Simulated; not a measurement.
# Ce2, r2SCAN +U: a self-consistent calculation at fixed positions

Program: an electronic-structure code (development build), plane waves with its own PAW datasets. The cell is a known structure type with other elements put in, at an estimated volume. It was generated, and needn't be a real material.

## Input

Lengths are in Å, energies in eV and positions fractional. Keys for the starting density, mixing and convergence are left out.

```yaml
crystal:
  lattice:
    - [1.919606, 3.324852, 0.0]
    - [-1.919606, 3.324852, 0.0]
    - [0.0, 0.0, 6.026961]
  atoms:
    - { symbol: Ce, position: [0.33333, 0.33334, 0.25] }
    - { symbol: Ce, position: [0.66666, 0.66667, 0.75] }
kpoints:
  mp_grid: { grid: [5, 5, 3], shift: [0.0, 0.0, 0.0] }
magnetization:
  spin_polarized: false
scf:
  occupations: { method: fermi_dirac }
hamiltonian:
  pseudopotentials: { kind: paw }
  xc: r2scan
  hubbard:
    projectors: all-electron-ortho-atomic
    sites: [{ species: Ce, l: f, u: 6.9, j: 0.84 }]
basis:
  ecutwfc: 500
```

## Result

- Free energy: -13174.5414 eV per cell, -6587.2707 eV per atom (its zero depends on the PAW datasets)
- Energy extrapolated to zero smearing: -13174.4268 eV per cell
- Valence electrons: 24
- k-points at the start of the run: 38 (the crystal's symmetry wasn't imposed)
- Spin: not polarised

Electrons near each atom are the smooth valence density's integral over a sphere (radii in Å: Ce 1.40). The spheres may overlap, only waves up to 11 Å⁻¹ are summed, and the values aren't ionic charges.

| Atom | Electrons |
|---|---|
| Ce 1 | 9.21 |
| Ce 2 | 9.21 |

Eigenvalues of the Hubbard occupation matrices (for one spin):

- Ce 1 4f: 0.00 0.00 0.00 0.01 0.01 0.01 0.37
- Ce 2 4f: 0.00 0.00 0.00 0.01 0.01 0.01 0.37

Long-wave Fourier components of the smooth valence density, as its integral over the cell times exp(-iG·r), in electrons:

| h k l | d, Å | Re | Im |
|---|---|---|---|
| 0 1 0 | 3.325 | -5.23 | 0.00 |
| 1 0 0 | 3.325 | -5.23 | 0.00 |
| 1 1 0 | 3.325 | -5.23 | 0.00 |
| 0 0 2 | 3.014 | -8.87 | -0.02 |
| 0 1 1 | 2.911 | -7.21 | 0.02 |
| 0 1 -1 | 2.911 | 7.21 | 0.02 |
| 1 0 1 | 2.911 | -7.21 | 0.02 |
| 1 0 -1 | 2.911 | 7.21 | 0.02 |
| 1 1 1 | 2.911 | 7.21 | -0.02 |
| 1 1 -1 | 2.911 | -7.21 | -0.02 |
| 0 1 2 | 2.233 | 2.33 | 0.04 |
| 0 1 -2 | 2.233 | 2.33 | -0.04 |
| 1 0 2 | 2.233 | 2.33 | 0.04 |
| 1 0 -2 | 2.233 | 2.33 | -0.04 |

This state isn't known to be the ground state.
